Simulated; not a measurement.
# O2Cl2Cr2, PBE with spin-orbit coupling: a self-consistent calculation at fixed positions

Program: an electronic-structure code (development build), plane waves with its own PAW datasets. The cell is a known structure type with other elements put in, at an estimated volume. It was generated, and needn't be a real material.

## Input

Lengths are in Å, energies in eV and positions fractional. Keys for the starting density, mixing and convergence are left out.

```yaml
crystal:
  lattice:
    - [3.782949, 0.0, 0.0]
    - [0.0, 3.358292, 0.0]
    - [0.0, 0.0, 8.038517]
  atoms:
    - { symbol: O, position: [0.75, 0.75, 0.9446] }
    - { symbol: O, position: [0.25, 0.25, 0.0554] }
    - { symbol: Cl, position: [0.25, 0.25, 0.66804] }
    - { symbol: Cl, position: [0.75, 0.75, 0.33196] }
    - { symbol: Cr, position: [0.25, 0.75, 0.88068], spin: 3, spin_axis: [1.0, 0.0, 0.0] }
    - { symbol: Cr, position: [0.75, 0.25, 0.11932], spin: 3, spin_axis: [1.0, 0.0, 0.0] }
kpoints:
  mp_grid: { grid: [5, 5, 3], shift: [0.0, 0.5, 0.5] }
magnetization:
  noncollinear: true
  spin_orbit: true
scf:
  occupations: { method: fermi_dirac }
hamiltonian:
  pseudopotentials: { kind: paw_fr }
  xc: pbe
basis:
  ecutwfc: 420
```

## Result

- Free energy: -10053.7642 eV per cell, -1675.6274 eV per atom (its zero depends on the PAW datasets)
- Energy extrapolated to zero smearing: -10053.7573 eV per cell
- Valence electrons: 54
- k-points at the start of the run: 18
- Spin: spinor wavefunctions
- Total spin moment of the cell: about (6.0, 0.0, 0.0) μB

Electrons near each atom are the smooth valence density's integral over a sphere (radii in Å: O 0.95, Cl 1.28, Cr 1.40). The spheres may overlap, only waves up to 11 Å⁻¹ are summed, and the values aren't ionic charges. The spin moments are the program's own, under a smooth weight round each atom that overlaps its neighbours', so an atom can show some of a neighbour's spin and they needn't add up to the total.

| Atom | Electrons | Spin moment (x, y, z), μB |
|---|---|---|
| O 1 | 5.68 | 0.36, 0.00, 0.00 |
| O 2 | 5.68 | 0.36, 0.00, 0.00 |
| Cl 3 | 6.22 | 0.04, 0.00, 0.00 |
| Cl 4 | 6.22 | 0.04, 0.00, 0.00 |
| Cr 5 | 13.50 | 2.65, 0.00, 0.00 |
| Cr 6 | 13.50 | 2.65, 0.00, 0.00 |

Long-wave Fourier components of the smooth valence density, as its integral over the cell times exp(-iG·r), in electrons:

| h k l | d, Å | Re | Im |
|---|---|---|---|
| 0 0 1 | 8.039 | 23.6 | 0.00 |
| 0 0 2 | 4.019 | 4.41 | 0.00 |
| 1 0 1 | 3.423 | 17.4 | 0.00 |
| 1 0 -1 | 3.423 | -17.4 | 0.00 |
| 0 1 1 | 3.099 | -9.56 | 0.00 |
| 0 1 -1 | 3.099 | 9.56 | 0.00 |
| 1 0 2 | 2.755 | 6.96 | 0.00 |
| 1 0 -2 | 2.755 | -6.96 | 0.00 |
| 0 0 3 | 2.679 | -0.80 | 0.00 |
| 0 1 2 | 2.577 | -26.4 | 0.00 |
| 0 1 -2 | 2.577 | 26.4 | 0.00 |
| 1 1 0 | 2.511 | 3.43 | 0.00 |
| 1 -1 0 | 2.511 | -3.43 | 0.00 |
| 1 1 1 | 2.397 | 6.76 | 0.00 |

This state isn't known to be the ground state.
